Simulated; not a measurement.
# Mn4Sn4O12, PBE: a self-consistent calculation at fixed positions

Program: an electronic-structure code (development build), plane waves with its own PAW datasets. The cell matches entry 1004021 of the Crystallography Open Database, at 0.978 times its volume per atom.

## Input

Lengths are in Å, energies in eV and positions fractional. Keys for the starting density, mixing and convergence are left out.

```yaml
crystal:
  lattice:
    - [8.91188628, 1.69668448, 4.38700063]
    - [3.21465044, 4.70367364, 0.0]
    - [2.48258541, -1.69668448, -4.38700063]
  atoms:
    - { symbol: Mn, position: [0.3617, 0.3617, 0.0] }
    - { symbol: Mn, position: [0.8617, 0.3617, 0.5] }
    - { symbol: Mn, position: [0.1383, 0.6383, 0.5] }
    - { symbol: Mn, position: [0.6383, 0.6383, 0.0] }
    - { symbol: Sn, position: [0.1512, 0.1512, 0.0] }
    - { symbol: Sn, position: [0.6512, 0.1512, 0.5] }
    - { symbol: Sn, position: [0.3488, 0.8488, 0.5] }
    - { symbol: Sn, position: [0.8488, 0.8488, 0.0] }
    - { symbol: O, position: [0.392, 0.96, 0.165] }
    - { symbol: O, position: [0.892, 0.96, 0.665] }
    - { symbol: O, position: [0.0935, 0.557, 0.1335] }
    - { symbol: O, position: [0.5935, 0.557, 0.6335] }
    - { symbol: O, position: [0.2585, 0.227, 0.7015] }
    - { symbol: O, position: [0.7585, 0.227, 0.2015] }
    - { symbol: O, position: [0.108, 0.04, 0.335] }
    - { symbol: O, position: [0.608, 0.04, 0.835] }
    - { symbol: O, position: [0.4065, 0.443, 0.3665] }
    - { symbol: O, position: [0.9065, 0.443, 0.8665] }
    - { symbol: O, position: [0.2415, 0.773, 0.7985] }
    - { symbol: O, position: [0.7415, 0.773, 0.2985] }
kpoints:
  mp_grid: { grid: [3, 4, 4], shift: [0.5, 0.5, 0.0] }
magnetization:
  spin_polarized: true
scf:
  occupations: { method: fermi_dirac }
hamiltonian:
  pseudopotentials: { kind: paw }
  xc: pbe
basis:
  ecutwfc: 420
```

## Result

- Free energy: -46501.0182 eV per cell, -2325.0509 eV per atom (its zero depends on the PAW datasets)
- Energy extrapolated to zero smearing: -46501.0101 eV per cell
- Valence electrons: 188
- k-points at the start of the run: 24 (the crystal's symmetry wasn't imposed)
- Spin: collinear
- Total spin moment of the cell: about 0.0 μB

Electrons near each atom are the smooth valence density's integral over a sphere (radii in Å: Mn 1.40, Sn 1.40, O 0.95). The spheres may overlap, only waves up to 11 Å⁻¹ are summed, and the values aren't ionic charges. The spin moments are the program's own, from other spheres that don't overlap.

| Atom | Electrons | Spin moment, μB |
|---|---|---|
| Mn 1 | 14.17 | 4.05 |
| Mn 2 | 14.17 | 4.05 |
| Mn 3 | 14.17 | -4.05 |
| Mn 4 | 14.17 | -4.05 |
| Sn 5 | 12.80 | -0.01 |
| Sn 6 | 12.80 | -0.01 |
| Sn 7 | 12.80 | 0.01 |
| Sn 8 | 12.80 | 0.01 |
| O 9 | 5.74 | -0.01 |
| O 10 | 5.74 | -0.01 |
| O 11 | 5.74 | -0.01 |
| O 12 | 5.74 | -0.01 |
| O 13 | 5.74 | -0.01 |
| O 14 | 5.74 | -0.01 |
| O 15 | 5.74 | 0.01 |
| O 16 | 5.74 | 0.01 |
| O 17 | 5.74 | 0.01 |
| O 18 | 5.74 | 0.01 |
| O 19 | 5.74 | 0.01 |
| O 20 | 5.74 | 0.01 |

Long-wave Fourier components of the smooth valence density, as its integral over the cell times exp(-iG·r), in electrons:

| h k l | d, Å | Re | Im |
|---|---|---|---|
| 2 1 0 | 4.799 | -0.33 | 0.00 |
| 0 1 0 | 4.387 | -3.89 | 0.00 |
| 1 0 1 | 4.387 | -3.89 | 0.00 |
| 1 0 -1 | 4.387 | -3.89 | 0.00 |
| 1 1 -1 | 3.880 | -28.4 | 0.00 |
| 2 0 0 | 3.880 | -28.4 | 0.00 |
| 1 1 1 | 3.880 | -28.4 | 0.00 |
| 2 2 0 | 2.836 | -55.4 | 0.00 |
| 3 1 1 | 2.836 | -55.4 | 0.00 |
| 3 1 -1 | 2.836 | -55.4 | 0.00 |
| 1 -1 1 | 2.659 | 44.1 | 0.00 |
| 1 -1 -1 | 2.659 | 44.1 | 0.00 |
| 0 0 2 | 2.659 | 44.1 | 0.00 |
| 3 2 -1 | 2.442 | 11.8 | 0.00 |

This state isn't known to be the ground state.
